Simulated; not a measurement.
# Rh4As4, r2SCAN with spin-orbit coupling: a self-consistent calculation at fixed positions

Program: an electronic-structure code (development build), plane waves with its own PAW datasets. The cell is strained, with displaced atoms. It was generated, and needn't be a real material.

## Input

Lengths are in Å, energies in eV and positions fractional. Keys for the starting density, mixing and convergence are left out.

```yaml
crystal:
  lattice:
    - [5.735907, 0.025289, -0.046097]
    - [0.016109, 3.539796, 0.002525]
    - [-0.049214, 0.004233, 5.95506]
  atoms:
    - { symbol: Rh, position: [0.049105, 0.263317, 0.208043], spin: 1, spin_axis: [-0.00826, 0.00071, 0.99997] }
    - { symbol: Rh, position: [0.439773, 0.746667, 0.70471], spin: 1, spin_axis: [-0.00826, 0.00071, 0.99997] }
    - { symbol: Rh, position: [0.542888, 0.298535, 0.294115], spin: 1, spin_axis: [-0.00826, 0.00071, 0.99997] }
    - { symbol: Rh, position: [0.971899, 0.753415, 0.778562], spin: 1, spin_axis: [-0.00826, 0.00071, 0.99997] }
    - { symbol: As, position: [0.201983, 0.24915, 0.572808] }
    - { symbol: As, position: [0.28088, 0.755826, 0.080269] }
    - { symbol: As, position: [0.71453, 0.249895, 0.921329] }
    - { symbol: As, position: [0.793188, 0.733919, 0.4204] }
kpoints:
  mp_grid: { grid: [3, 5, 3], shift: [0.0, 0.5, 0.5] }
magnetization:
  noncollinear: true
  spin_orbit: true
scf:
  occupations: { method: fermi_dirac }
hamiltonian:
  pseudopotentials: { kind: paw_fr }
  xc: r2scan
basis:
  ecutwfc: 500
```

## Result

- Free energy: -45082.8408 eV per cell, -5635.3551 eV per atom (its zero depends on the PAW datasets)
- Energy extrapolated to zero smearing: -45082.7693 eV per cell
- Valence electrons: 128
- k-points at the start of the run: 45
- Spin: spinor wavefunctions, with every site's spin moment under 0.01 μB

Electrons near each atom are the smooth valence density's integral over a sphere (radii in Å: Rh 1.40, As 1.40). The spheres may overlap, only waves up to 11 Å⁻¹ are summed, and the values aren't ionic charges.

| Atom | Electrons |
|---|---|
| Rh 1 | 16.73 |
| Rh 2 | 16.60 |
| Rh 3 | 16.64 |
| Rh 4 | 16.67 |
| As 5 | 14.65 |
| As 6 | 14.57 |
| As 7 | 14.35 |
| As 8 | 14.57 |

Long-wave Fourier components of the smooth valence density, as the integral over the cell of the density times exp(-iG·r), in electrons:

| h k l | d, Å | Re | Im |
|---|---|---|---|
| 0 0 1 | 5.955 | -1.98 | -0.37 |
| 1 0 0 | 5.735 | 2.63 | -3.40 |
| 1 0 -1 | 4.165 | 0.92 | -1.11 |
| 1 0 1 | 4.098 | 3.47 | 0.91 |
| 0 1 0 | 3.540 | -5.32 | 0.54 |
| 0 1 1 | 3.045 | -20.6 | 3.48 |
| 0 1 -1 | 3.041 | 24.4 | -5.31 |
| 1 1 0 | 3.024 | 4.41 | -1.59 |
| 1 -1 0 | 3.000 | 0.39 | -2.11 |
| 0 0 2 | 2.977 | -15.0 | -1.38 |
| 2 0 0 | 2.868 | 0.34 | -1.65 |
| 1 1 -1 | 2.704 | 29.9 | -0.32 |
| 1 -1 -1 | 2.690 | -29.1 | 4.83 |
| 1 1 1 | 2.689 | 26.4 | 1.81 |

This state isn't known to be the ground state.
